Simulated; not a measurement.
# Rh3Pa, PBE with spin-orbit coupling: a self-consistent calculation at fixed positions

Program: an electronic-structure code (development build), plane waves with its own PAW datasets. The cell is strained, with displaced atoms. It was generated, and needn't be a real material.

## Input

Lengths are in Å, energies in eV and positions fractional. Keys for the starting density, mixing and convergence are left out.

```yaml
crystal:
  lattice:
    - [3.927681, 0.073934, -0.030492]
    - [0.073934, 4.089067, 0.091763]
    - [-0.030492, 0.091763, 4.005933]
  atoms:
    - { symbol: Rh, position: [0.008141, 0.518666, 0.502487], spin: 1, spin_axis: [-0.00761, 0.0229, 0.99971] }
    - { symbol: Rh, position: [0.500993, 0.996901, 0.51054], spin: 1, spin_axis: [-0.00761, 0.0229, 0.99971] }
    - { symbol: Rh, position: [0.498754, 0.499084, 0.002324], spin: 1, spin_axis: [-0.00761, 0.0229, 0.99971] }
    - { symbol: Pa, position: [0.001173, 0.001309, 0.999798] }
kpoints:
  mp_grid: { grid: [5, 5, 5], shift: [0.5, 0.5, 0.5] }
magnetization:
  noncollinear: true
  spin_orbit: true
scf:
  occupations: { method: fermi_dirac }
hamiltonian:
  pseudopotentials: { kind: paw_fr }
  xc: pbe
basis:
  ecutwfc: 420
```

## Result

- Free energy: -32944.3218 eV per cell, -8236.0804 eV per atom (its zero depends on the PAW datasets)
- Energy extrapolated to zero smearing: -32944.2634 eV per cell
- Valence electrons: 64
- k-points at the start of the run: 125
- Spin: spinor wavefunctions, with every site's spin moment under 0.01 μB

Electrons near each atom are the smooth valence density's integral over a sphere (radii in Å: Rh 1.40, Pa 1.40). The spheres may overlap, only waves up to 11 Å⁻¹ are summed, and the values aren't ionic charges.

| Atom | Electrons |
|---|---|
| Rh 1 | 16.47 |
| Rh 2 | 16.51 |
| Rh 3 | 16.48 |
| Pa 4 | 10.00 |

Long-wave Fourier components of the smooth valence density, as its integral over the cell times exp(-iG·r), in electrons:

| h k l | d, Å | Re | Im |
|---|---|---|---|
| 0 1 0 | 4.084 | -5.73 | 1.66 |
| 0 0 1 | 4.003 | -5.82 | 0.89 |
| 1 0 0 | 3.925 | -5.89 | -0.73 |
| 0 1 1 | 2.926 | -6.09 | -0.83 |
| 1 1 0 | 2.884 | -5.86 | 1.69 |
| 1 0 -1 | 2.826 | -6.00 | 0.70 |
| 0 1 -1 | 2.795 | -6.00 | -2.14 |
| 1 0 1 | 2.780 | -5.98 | -0.02 |
| 1 -1 0 | 2.779 | -5.95 | -0.40 |
| 1 1 1 | 2.363 | 27.7 | -2.03 |
| 1 -1 -1 | 2.330 | 27.3 | 1.14 |
| 1 1 -1 | 2.318 | 27.0 | -0.41 |
| 1 -1 1 | 2.238 | 25.7 | -0.41 |
| 0 2 0 | 2.042 | 22.1 | -1.27 |

This state isn't known to be the ground state.
